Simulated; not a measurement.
# Rb2MoNaF6, PBE: a self-consistent calculation at fixed positions

Program: an electronic-structure code (development build), plane waves with its own PAW datasets. The cell is strained, with displaced atoms. It was generated, and needn't be a real material.

## Input

Lengths are in Å, energies in eV and positions fractional. Keys for the starting density, mixing and convergence are left out.

```yaml
crystal:
  lattice:
    - [-0.066229, 4.363795, 4.355895]
    - [4.362606, -0.037809, 4.327476]
    - [4.332152, 4.304921, -0.007355]
  atoms:
    - { symbol: Rb, position: [0.26805, 0.232378, 0.25412] }
    - { symbol: Rb, position: [0.750893, 0.763424, 0.751451] }
    - { symbol: Mo, position: [0.997119, 0.983955, 0.992571] }
    - { symbol: Na, position: [0.506984, 0.47011, 0.534119] }
    - { symbol: F, position: [0.76945, 0.234113, 0.237059] }
    - { symbol: F, position: [0.218204, 0.76949, 0.24439] }
    - { symbol: F, position: [0.235548, 0.760564, 0.76649] }
    - { symbol: F, position: [0.751851, 0.216966, 0.78456] }
    - { symbol: F, position: [0.24865, 0.232611, 0.739237] }
    - { symbol: F, position: [0.764123, 0.779218, 0.206602] }
kpoints:
  mp_grid: { grid: [4, 4, 4], shift: [0.5, 0.0, 0.0] }
magnetization:
  spin_polarized: false
scf:
  occupations: { method: fermi_dirac }
  lower_state_search: "off"
hamiltonian:
  pseudopotentials: { kind: paw }
  xc: pbe
basis:
  ecutwfc: 420
```

## Result

- Free energy: -17835.2782 eV per cell, -1783.5278 eV per atom (its zero depends on the PAW datasets)
- Energy extrapolated to zero smearing: -17835.0749 eV per cell
- Valence electrons: 83
- k-points at the start of the run: 32
- Spin: not polarised

Electrons near each atom are the smooth valence density's integral over a sphere (radii in Å: Rb 1.40, Mo 1.40, Na 1.40, F 0.96). The spheres may overlap, only waves up to 11 Å⁻¹ are summed, and the values aren't ionic charges.

| Atom | Electrons |
|---|---|
| Rb 1 | 7.46 |
| Rb 2 | 7.46 |
| Mo 3 | 13.03 |
| Na 4 | 8.43 |
| F 5 | 6.69 |
| F 6 | 6.70 |
| F 7 | 6.74 |
| F 8 | 6.75 |
| F 9 | 6.70 |
| F 10 | 6.76 |

Long-wave Fourier components of the smooth valence density, as its integral over the cell times exp(-iG·r), in electrons:

| h k l | d, Å | Re | Im |
|---|---|---|---|
| 1 0 0 | 5.093 | 5.82 | 0.62 |
| 0 1 0 | 5.049 | 9.57 | -0.39 |
| 0 0 1 | 5.002 | 7.26 | 2.20 |
| 1 1 1 | 4.991 | 5.42 | 2.35 |
| 0 1 1 | 4.380 | 18.4 | 2.35 |
| 1 0 1 | 4.352 | 18.4 | 0.92 |
| 1 1 0 | 4.345 | 18.4 | 5.53 |
| 1 -1 0 | 3.122 | 12.5 | -3.09 |
| 1 0 -1 | 3.097 | 12.4 | 5.00 |
| 2 1 1 | 3.082 | 12.2 | -2.80 |
| 1 2 1 | 3.072 | 11.9 | 2.74 |
| 0 1 -1 | 3.068 | 12.5 | 4.45 |
| 1 1 2 | 3.054 | 11.4 | 2.71 |
| 1 -1 -1 | 2.661 | 0.04 | -0.57 |

This state isn't known to be the ground state.
